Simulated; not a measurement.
# Ge2O8Cd2Li4, PBE: a self-consistent calculation at fixed positions

Program: an electronic-structure code (development build), plane waves with its own PAW datasets. The cell matches entry 1530192 of the Crystallography Open Database, at 1.025 times its volume per atom.

## Input

Lengths are in Å, energies in eV and positions fractional. Keys for the starting density, mixing and convergence are left out.

```yaml
crystal:
  lattice:
    - [6.695291, 0.0, 0.0]
    - [0.0, 5.515549, 0.0]
    - [0.0, 0.0, 5.172718]
  atoms:
    - { symbol: Ge, position: [0.5, 0.187, 0.001] }
    - { symbol: Ge, position: [0.0, 0.813, 0.501] }
    - { symbol: O, position: [0.5, 0.194, 0.38] }
    - { symbol: O, position: [0.0, 0.806, 0.88] }
    - { symbol: O, position: [0.286, 0.34, 0.893] }
    - { symbol: O, position: [0.214, 0.66, 0.393] }
    - { symbol: O, position: [0.714, 0.34, 0.893] }
    - { symbol: O, position: [0.786, 0.66, 0.393] }
    - { symbol: Cd, position: [0.0, 0.179, 0.0] }
    - { symbol: Cd, position: [0.5, 0.821, 0.5] }
    - { symbol: Li, position: [0.259, 0.333, 0.51] }
    - { symbol: Li, position: [0.241, 0.667, 0.01] }
    - { symbol: Li, position: [0.741, 0.333, 0.51] }
    - { symbol: Li, position: [0.759, 0.667, 0.01] }
    - { symbol: O, position: [0.0, 0.16, 0.441] }
    - { symbol: O, position: [0.5, 0.84, 0.941] }
kpoints:
  mp_grid: { grid: [3, 3, 4], shift: [0.5, 0.0, 0.5] }
magnetization:
  spin_polarized: false
scf:
  occupations: { method: fermi_dirac }
  lower_state_search: "off"
hamiltonian:
  pseudopotentials: { kind: paw }
  xc: pbe
basis:
  ecutwfc: 420
```

## Result

- Free energy: -30464.5860 eV per cell, -1904.0366 eV per atom (its zero depends on the PAW datasets)
- Energy extrapolated to zero smearing: -30464.5860 eV per cell
- Valence electrons: 128
- k-points at the start of the run: 8
- Spin: not polarised

Electrons near each atom are the smooth valence density's integral over a sphere (radii in Å: Ge 1.40, O 0.95, Cd 1.40, Li 1.40). The spheres may overlap, only waves up to 11 Å⁻¹ are summed, and the values aren't ionic charges.

| Atom | Electrons |
|---|---|
| Ge 1 | 14.23 |
| Ge 2 | 14.23 |
| O 3 | 5.67 |
| O 4 | 5.67 |
| O 5 | 5.75 |
| O 6 | 5.75 |
| O 7 | 5.75 |
| O 8 | 5.75 |
| Cd 9 | 18.79 |
| Cd 10 | 18.79 |
| Li 11 | 3.72 |
| Li 12 | 3.72 |
| Li 13 | 3.72 |
| Li 14 | 3.72 |
| O 15 | 5.61 |
| O 16 | 5.61 |

Long-wave Fourier components of the smooth valence density, as its integral over the cell times exp(-iG·r), in electrons:

| h k l | d, Å | Re | Im |
|---|---|---|---|
| 0 1 0 | 5.516 | 17.3 | 0.00 |
| 1 1 0 | 4.257 | 0.00 | -3.01 |
| 1 -1 0 | 4.257 | 0.00 | 3.01 |
| 1 0 1 | 4.093 | 4.43 | 0.58 |
| 1 0 -1 | 4.093 | 4.43 | -0.58 |
| 0 1 1 | 3.773 | 1.33 | -38.1 |
| 0 1 -1 | 3.773 | -1.33 | -38.1 |
| 2 0 0 | 3.348 | 42.6 | 0.00 |
| 1 1 1 | 3.287 | 3.82 | 1.96 |
| 1 1 -1 | 3.287 | 3.82 | -1.96 |
| 1 -1 1 | 3.287 | 3.82 | 1.96 |
| 1 -1 -1 | 3.287 | 3.82 | -1.96 |
| 2 1 0 | 2.862 | 38.3 | 0.00 |
| 2 -1 0 | 2.862 | 38.3 | 0.00 |

This state isn't known to be the ground state.
